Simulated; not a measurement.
# Ge2Mg6Sn2Au2, r2SCAN: a self-consistent calculation at fixed positions

Program: an electronic-structure code (development build), plane waves with its own PAW datasets. The cell is a stack of two films. It was generated, and needn't be a real material.

## Input

Lengths are in Å, energies in eV and positions fractional. Keys for the starting density, mixing and convergence are left out.

```yaml
crystal:
  lattice:
    - [4.453797, -0.010486, -0.036183]
    - [2.235979, -4.028169, -0.004458]
    - [-0.122155, -0.053148, 15.000633]
  atoms:
    - { symbol: Ge, position: [0.447654, 0.306584, 0.125758] }
    - { symbol: Ge, position: [0.748362, 0.657761, 0.366276] }
    - { symbol: Mg, position: [0.751804, 0.657638, 0.181695] }
    - { symbol: Mg, position: [0.109696, 0.982847, 0.414384] }
    - { symbol: Mg, position: [0.10252, 0.998531, 0.059423] }
    - { symbol: Mg, position: [0.444798, 0.336624, 0.302441] }
    - { symbol: Sn, position: [0.871707, 0.412731, 0.559436] }
    - { symbol: Sn, position: [0.17365, 0.775239, 0.803923] }
    - { symbol: Au, position: [0.220013, 0.719045, 0.627325] }
    - { symbol: Au, position: [0.548139, 0.051801, 0.874341] }
    - { symbol: Mg, position: [0.544326, 0.058135, 0.693264] }
    - { symbol: Mg, position: [0.858771, 0.414336, 0.935818] }
kpoints:
  mp_grid: { grid: [5, 5, 2], shift: [0.5, 0.0, 0.5] }
magnetization:
  spin_polarized: false
scf:
  occupations: { method: fermi_dirac, width: 0.0272 }
  lower_state_search: "off"
hamiltonian:
  pseudopotentials: { kind: paw }
  xc: r2scan
basis:
  ecutwfc: 500
```

## Result

- Free energy: -58570.6015 eV per cell, -4880.8835 eV per atom (its zero depends on the PAW datasets)
- Energy extrapolated to zero smearing: -58570.5952 eV per cell
- Valence electrons: 154
- k-points at the start of the run: 25
- Spin: not polarised

Electrons near each atom are the smooth valence density's integral over a sphere (radii in Å: Ge 1.40, Mg 1.40, Sn 1.40, Au 1.40). The spheres may overlap, only waves up to 11 Å⁻¹ are summed, and the values aren't ionic charges.

| Atom | Electrons |
|---|---|
| Ge 1 | 13.03 |
| Ge 2 | 13.08 |
| Mg 3 | 8.93 |
| Mg 4 | 8.94 |
| Mg 5 | 8.90 |
| Mg 6 | 8.98 |
| Sn 7 | 12.26 |
| Sn 8 | 12.33 |
| Au 9 | 18.02 |
| Au 10 | 17.99 |
| Mg 11 | 8.95 |
| Mg 12 | 8.94 |

Long-wave Fourier components of the smooth valence density, as its integral over the cell times exp(-iG·r), in electrons:

| h k l | d, Å | Re | Im |
|---|---|---|---|
| 0 0 1 | 14.999 | -0.32 | 10.6 |
| 0 0 2 | 7.499 | -5.55 | 0.42 |
| 0 0 3 | 5.000 | 0.51 | 5.32 |
| 0 1 0 | 4.023 | 1.72 | 6.90 |
| 1 1 0 | 3.904 | 0.36 | 3.49 |
| 0 1 1 | 3.892 | 2.13 | 1.49 |
| 1 0 0 | 3.889 | -7.73 | -0.04 |
| 0 1 -1 | 3.879 | 22.7 | -35.3 |
| 1 1 -1 | 3.788 | 0.07 | 1.86 |
| 1 0 -1 | 3.780 | -27.1 | -0.98 |
| 1 1 1 | 3.768 | -15.0 | 18.6 |
| 0 0 4 | 3.750 | -48.5 | -6.33 |
| 1 0 1 | 3.748 | 1.04 | 5.02 |
| 0 1 2 | 3.555 | -2.57 | 1.08 |

This state isn't known to be the ground state.
